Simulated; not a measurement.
# PtCoF6, PBE +U: a self-consistent calculation at fixed positions

Program: an electronic-structure code (development build), plane waves with its own PAW datasets. The cell is strained, with displaced atoms. It was generated, and needn't be a real material.

## Input

Lengths are in Å, energies in eV and positions fractional. Keys for the starting density, mixing and convergence are left out.

```yaml
crystal:
  lattice:
    - [5.161623, -0.012836, -0.034181]
    - [-2.591928, 4.428681, 0.050934]
    - [-0.024058, -2.912193, 4.421155]
  atoms:
    - { symbol: Pt, position: [0.971292, 0.954556, 0.999072] }
    - { symbol: Co, position: [0.493632, 0.995211, 0.446089] }
    - { symbol: F, position: [0.241682, 0.870075, 0.755653] }
    - { symbol: F, position: [0.856529, 0.114057, 0.787631] }
    - { symbol: F, position: [0.645312, 0.521624, 0.755947] }
    - { symbol: F, position: [0.729919, 0.063228, 0.203142] }
    - { symbol: F, position: [0.110212, 0.866828, 0.244057] }
    - { symbol: F, position: [0.356877, 0.455132, 0.218238] }
kpoints:
  mp_grid: { grid: [4, 5, 4], shift: [0.0, 0.5, 0.0] }
magnetization:
  spin_polarized: true
scf:
  occupations: { method: fermi_dirac }
hamiltonian:
  pseudopotentials: { kind: paw }
  xc: pbe
  hubbard:
    projectors: all-electron-ortho-atomic
    sites: [{ species: Co, l: d, u: 7.41, j: 0.64 }]
basis:
  ecutwfc: 420
```

## Result

- Free energy: -22491.5063 eV per cell, -2811.4383 eV per atom (its zero depends on the PAW datasets)
- Energy extrapolated to zero smearing: -22491.5063 eV per cell
- Valence electrons: 77
- k-points at the start of the run: 42
- Spin: collinear
- Total spin moment of the cell: about 3.0 μB

Electrons near each atom are the smooth valence density's integral over a sphere (radii in Å: Pt 1.40, Co 1.39, F 0.96). The spheres may overlap, only waves up to 11 Å⁻¹ are summed, and the values aren't ionic charges. The spin moments are the program's own, from other spheres that don't overlap.

| Atom | Electrons | Spin moment, μB |
|---|---|---|
| Pt 1 | 18.65 | 0.02 |
| Co 2 | 16.57 | 2.50 |
| F 3 | 6.70 | 0.01 |
| F 4 | 6.75 | 0.01 |
| F 5 | 6.93 | 0.01 |
| F 6 | 6.91 | 0.02 |
| F 7 | 6.87 | 0.02 |
| F 8 | 6.73 | 0.02 |

Eigenvalues of the Hubbard occupation matrices (spin up; spin down):

- Co 2 3d: 0.99 0.99 1.00 1.00 1.00; 0.03 0.06 0.08 0.99 1.00

Long-wave Fourier components of the smooth valence density, as the integral over the cell of the density times exp(-iG·r), in electrons:

| h k l | d, Å | Re | Im |
|---|---|---|---|
| 0 0 1 | 4.443 | 5.47 | -4.39 |
| 1 -1 0 | 4.261 | 1.31 | -1.38 |
| 1 0 0 | 4.215 | -0.41 | 2.65 |
| 0 1 -1 | 4.177 | 1.84 | 7.26 |
| 0 1 0 | 3.712 | 31.7 | 5.57 |
| 1 0 -1 | 3.706 | 30.9 | -0.19 |
| 1 -1 1 | 3.677 | 29.9 | 4.04 |
| 1 -1 -1 | 2.697 | 16.3 | -0.27 |
| 1 0 1 | 2.662 | 14.9 | 7.54 |
| 0 1 -2 | 2.641 | 13.7 | -7.38 |
| 2 -1 0 | 2.581 | 6.09 | 0.38 |
| 1 -2 1 | 2.565 | 7.20 | 1.19 |
| 1 1 -1 | 2.554 | 5.02 | 0.30 |
| 0 1 1 | 2.299 | -1.73 | -3.69 |

This state isn't known to be the ground state.
